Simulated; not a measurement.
# Co4Rh3As4, PBEsol: a self-consistent calculation at fixed positions

Program: an electronic-structure code (development build), plane waves with its own PAW datasets. The cell is a crystal's, with a point defect. It was generated, and needn't be a real material.

## Input

Lengths are in Å, energies in eV and positions fractional. Keys for the starting density, mixing and convergence are left out.

```yaml
crystal:
  lattice:
    - [5.942499, 0.027268, -0.023521]
    - [0.01726, 3.822439, 0.059307]
    - [-0.027937, 0.111284, 7.02542]
  atoms:
    - { symbol: Co, position: [0.850551, 0.265648, 0.07104] }
    - { symbol: Co, position: [0.632382, 0.800484, 0.573564] }
    - { symbol: Co, position: [0.363728, 0.262301, 0.442476] }
    - { symbol: Co, position: [0.187125, 0.727637, 0.927267] }
    - { symbol: Rh, position: [0.94787, 0.244799, 0.646283] }
    - { symbol: Rh, position: [0.462918, 0.233882, 0.813755] }
    - { symbol: Rh, position: [0.046073, 0.715738, 0.332626] }
    - { symbol: As, position: [0.229083, 0.248175, 0.107766] }
    - { symbol: As, position: [0.245698, 0.735781, 0.607503] }
    - { symbol: As, position: [0.758069, 0.247414, 0.371108] }
    - { symbol: As, position: [0.765935, 0.746419, 0.902399] }
kpoints:
  mp_grid: { grid: [3, 5, 3], shift: [0.0, 0.5, 0.5] }
magnetization:
  spin_polarized: false
scf:
  occupations: { method: fermi_dirac }
  lower_state_search: "off"
hamiltonian:
  pseudopotentials: { kind: paw }
  xc: pbesol
basis:
  ecutwfc: 420
```

## Result

- Free energy: -58642.0031 eV per cell, -5331.0912 eV per atom (its zero depends on the PAW datasets)
- Energy extrapolated to zero smearing: -58641.8519 eV per cell
- Valence electrons: 179
- k-points at the start of the run: 23
- Spin: not polarised

Electrons near each atom are the smooth valence density's integral over a sphere (radii in Å: Co 1.39, Rh 1.40, As 1.40). The spheres may overlap, only waves up to 11 Å⁻¹ are summed, and the values aren't ionic charges.

| Atom | Electrons |
|---|---|
| Co 1 | 17.22 |
| Co 2 | 17.00 |
| Co 3 | 16.99 |
| Co 4 | 17.05 |
| Rh 5 | 16.42 |
| Rh 6 | 16.32 |
| Rh 7 | 16.43 |
| As 8 | 14.49 |
| As 9 | 14.80 |
| As 10 | 14.73 |
| As 11 | 14.31 |

Long-wave Fourier components of the smooth valence density, as its integral over the cell times exp(-iG·r), in electrons:

| h k l | d, Å | Re | Im |
|---|---|---|---|
| 0 0 1 | 7.023 | -9.79 | 12.7 |
| 1 0 0 | 5.942 | 12.5 | -4.93 |
| 1 0 -1 | 4.554 | 12.6 | 15.0 |
| 1 0 1 | 4.518 | 13.1 | -17.3 |
| 0 1 0 | 3.821 | -2.05 | -13.6 |
| 0 0 2 | 3.511 | 25.4 | 5.52 |
| 0 1 1 | 3.401 | -23.1 | 1.94 |
| 0 1 -1 | 3.313 | 15.7 | -7.19 |
| 1 1 0 | 3.228 | 1.06 | 13.5 |
| 1 -1 0 | 3.200 | -14.4 | -1.90 |
| 1 0 -2 | 3.034 | -3.45 | 7.85 |
| 1 0 2 | 3.012 | -3.70 | -10.5 |
| 2 0 0 | 2.971 | -27.9 | 8.31 |
| 1 1 1 | 2.958 | 6.71 | -4.79 |

This state isn't known to be the ground state.
